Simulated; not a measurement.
# Cs2Co2Cl6, PBE: a self-consistent calculation at fixed positions

Program: an electronic-structure code (development build), plane waves with its own PAW datasets. The cell is strained, with displaced atoms. It was generated, and needn't be a real material.

## Input

Lengths are in Å, energies in eV and positions fractional. Keys for the starting density, mixing and convergence are left out.

```yaml
crystal:
  lattice:
    - [7.275231, -0.107984, 0.202023]
    - [-3.731132, 6.362767, -0.114882]
    - [0.169192, -0.013413, 6.005518]
  atoms:
    - { symbol: Cs, position: [0.31956, 0.671832, 0.756175] }
    - { symbol: Cs, position: [0.656981, 0.308909, 0.247847] }
    - { symbol: Co, position: [0.014395, 0.995764, 0.988072] }
    - { symbol: Co, position: [0.993323, 0.988285, 0.524491] }
    - { symbol: Cl, position: [0.159903, 0.85416, 0.262375] }
    - { symbol: Cl, position: [0.322371, 0.17306, 0.752849] }
    - { symbol: Cl, position: [0.165654, 0.308098, 0.246589] }
    - { symbol: Cl, position: [0.838243, 0.15117, 0.750624] }
    - { symbol: Cl, position: [0.67541, 0.85296, 0.268785] }
    - { symbol: Cl, position: [0.841958, 0.700929, 0.739124] }
kpoints:
  mp_grid: { grid: [3, 3, 3], shift: [0.5, 0.5, 0.5] }
magnetization:
  spin_polarized: false
scf:
  occupations: { method: fermi_dirac }
  lower_state_search: "off"
hamiltonian:
  pseudopotentials: { kind: paw }
  xc: pbe
basis:
  ecutwfc: 420
```

## Result

- Free energy: -28080.9284 eV per cell, -2808.0928 eV per atom (its zero depends on the PAW datasets)
- Energy extrapolated to zero smearing: -28080.7347 eV per cell
- Valence electrons: 94
- k-points at the start of the run: 14
- Spin: not polarised

Electrons near each atom are the smooth valence density's integral over a sphere (radii in Å: Cs 1.40, Co 1.39, Cl 1.28). The spheres may overlap, only waves up to 11 Å⁻¹ are summed, and the values aren't ionic charges.

| Atom | Electrons |
|---|---|
| Cs 1 | 6.68 |
| Cs 2 | 6.68 |
| Co 3 | 16.24 |
| Co 4 | 16.38 |
| Cl 5 | 6.20 |
| Cl 6 | 6.21 |
| Cl 7 | 6.17 |
| Cl 8 | 6.20 |
| Cl 9 | 6.17 |
| Cl 10 | 6.25 |

Long-wave Fourier components of the smooth valence density, as its integral over the cell times exp(-iG·r), in electrons:

| h k l | d, Å | Re | Im |
|---|---|---|---|
| 1 -1 0 | 6.377 | 32.7 | -1.84 |
| 0 1 0 | 6.307 | 35.3 | 0.66 |
| 1 0 0 | 6.216 | 31.9 | -1.40 |
| 0 0 1 | 5.998 | -0.83 | 3.49 |
| 1 -1 1 | 4.484 | -1.44 | 2.78 |
| 1 0 1 | 4.420 | 0.69 | 1.51 |
| 0 1 -1 | 4.353 | 1.93 | -4.13 |
| 0 1 1 | 4.340 | -2.78 | 0.36 |
| 1 -1 -1 | 4.263 | 0.61 | -4.71 |
| 1 0 -1 | 4.220 | -0.82 | -6.78 |
| 1 -2 0 | 3.686 | 27.0 | -2.93 |
| 2 -1 0 | 3.632 | 26.2 | -3.24 |
| 1 1 0 | 3.593 | 26.4 | 2.80 |
| 2 -2 0 | 3.188 | 12.6 | -4.77 |

This state isn't known to be the ground state.
